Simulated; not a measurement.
# Hg6Tl2CaB6, r2SCAN: a self-consistent calculation at fixed positions

Program: an electronic-structure code (development build), plane waves with its own PAW datasets. The cell is a stack of two films. It was generated, and needn't be a real material.

## Input

Lengths are in Å, energies in eV and positions fractional. Keys for the starting density, mixing and convergence are left out.

```yaml
crystal:
  lattice:
    - [4.209584, -0.038564, 0.016823]
    - [0.038564, -4.301822, -0.022867]
    - [0.056239, 0.076444, 14.415647]
  atoms:
    - { symbol: Hg, position: [0.436258, 0.705328, 0.264316] }
    - { symbol: Hg, position: [0.428715, 0.776949, 0.607856] }
    - { symbol: Hg, position: [0.437877, 0.270102, 0.075039] }
    - { symbol: Hg, position: [0.406685, 0.25365, 0.446641] }
    - { symbol: Hg, position: [0.940723, 0.7165, 0.076567] }
    - { symbol: Hg, position: [0.909625, 0.697954, 0.43442] }
    - { symbol: Tl, position: [0.88273, 0.239281, 0.280541] }
    - { symbol: Tl, position: [0.899726, 0.207926, 0.622431] }
    - { symbol: Ca, position: [0.088211, 0.744868, 0.765473] }
    - { symbol: B, position: [0.575047, 0.560284, 0.870345] }
    - { symbol: B, position: [0.597277, 0.955184, 0.877789] }
    - { symbol: B, position: [0.862433, 0.215269, 0.873841] }
    - { symbol: B, position: [0.259274, 0.246325, 0.88605] }
    - { symbol: B, position: [0.548924, 0.261938, 0.958414] }
    - { symbol: B, position: [0.584798, 0.268456, 0.807298] }
kpoints:
  mp_grid: { grid: [4, 4, 2], shift: [0.5, 0.5, 0.5] }
magnetization:
  spin_polarized: false
scf:
  occupations: { method: fermi_dirac }
  lower_state_search: "off"
hamiltonian:
  pseudopotentials: { kind: paw }
  xc: r2scan
basis:
  ecutwfc: 500
```

## Result

- Free energy: -108640.6768 eV per cell, -7242.7118 eV per atom (its zero depends on the PAW datasets)
- Energy extrapolated to zero smearing: -108640.6284 eV per cell
- Valence electrons: 174
- k-points at the start of the run: 16
- Spin: not polarised

Electrons near each atom are the smooth valence density's integral over a sphere (radii in Å: Hg 1.40, Tl 1.40, Ca 1.40, B 1.15). The spheres may overlap, only waves up to 11 Å⁻¹ are summed, and the values aren't ionic charges.

| Atom | Electrons |
|---|---|
| Hg 1 | 18.65 |
| Hg 2 | 18.74 |
| Hg 3 | 19.00 |
| Hg 4 | 18.65 |
| Hg 5 | 18.60 |
| Hg 6 | 18.66 |
| Tl 7 | 11.36 |
| Tl 8 | 11.39 |
| Ca 9 | 8.57 |
| B 10 | 3.48 |
| B 11 | 3.62 |
| B 12 | 3.79 |
| B 13 | 3.44 |
| B 14 | 4.21 |
| B 15 | 3.71 |

Long-wave Fourier components of the smooth valence density, as its integral over the cell times exp(-iG·r), in electrons:

| h k l | d, Å | Re | Im |
|---|---|---|---|
| 0 0 1 | 14.415 | -17.0 | -21.8 |
| 0 0 2 | 7.207 | 15.6 | -11.5 |
| 0 0 3 | 4.805 | 5.60 | -15.9 |
| 0 1 0 | 4.301 | -9.32 | 11.5 |
| 1 0 0 | 4.209 | -13.8 | -2.13 |
| 0 1 -1 | 4.134 | -3.51 | -19.4 |
| 0 1 1 | 4.109 | -2.35 | 3.06 |
| 1 0 1 | 4.049 | 4.58 | 7.45 |
| 1 0 -1 | 4.032 | 0.20 | -2.22 |
| 0 1 -2 | 3.711 | -10.7 | -7.95 |
| 0 1 2 | 3.676 | 7.00 | -16.8 |
| 1 0 2 | 3.647 | -6.95 | 5.05 |
| 1 0 -2 | 3.622 | 2.74 | -3.35 |
| 0 0 4 | 3.604 | -9.09 | -18.2 |

This state isn't known to be the ground state.
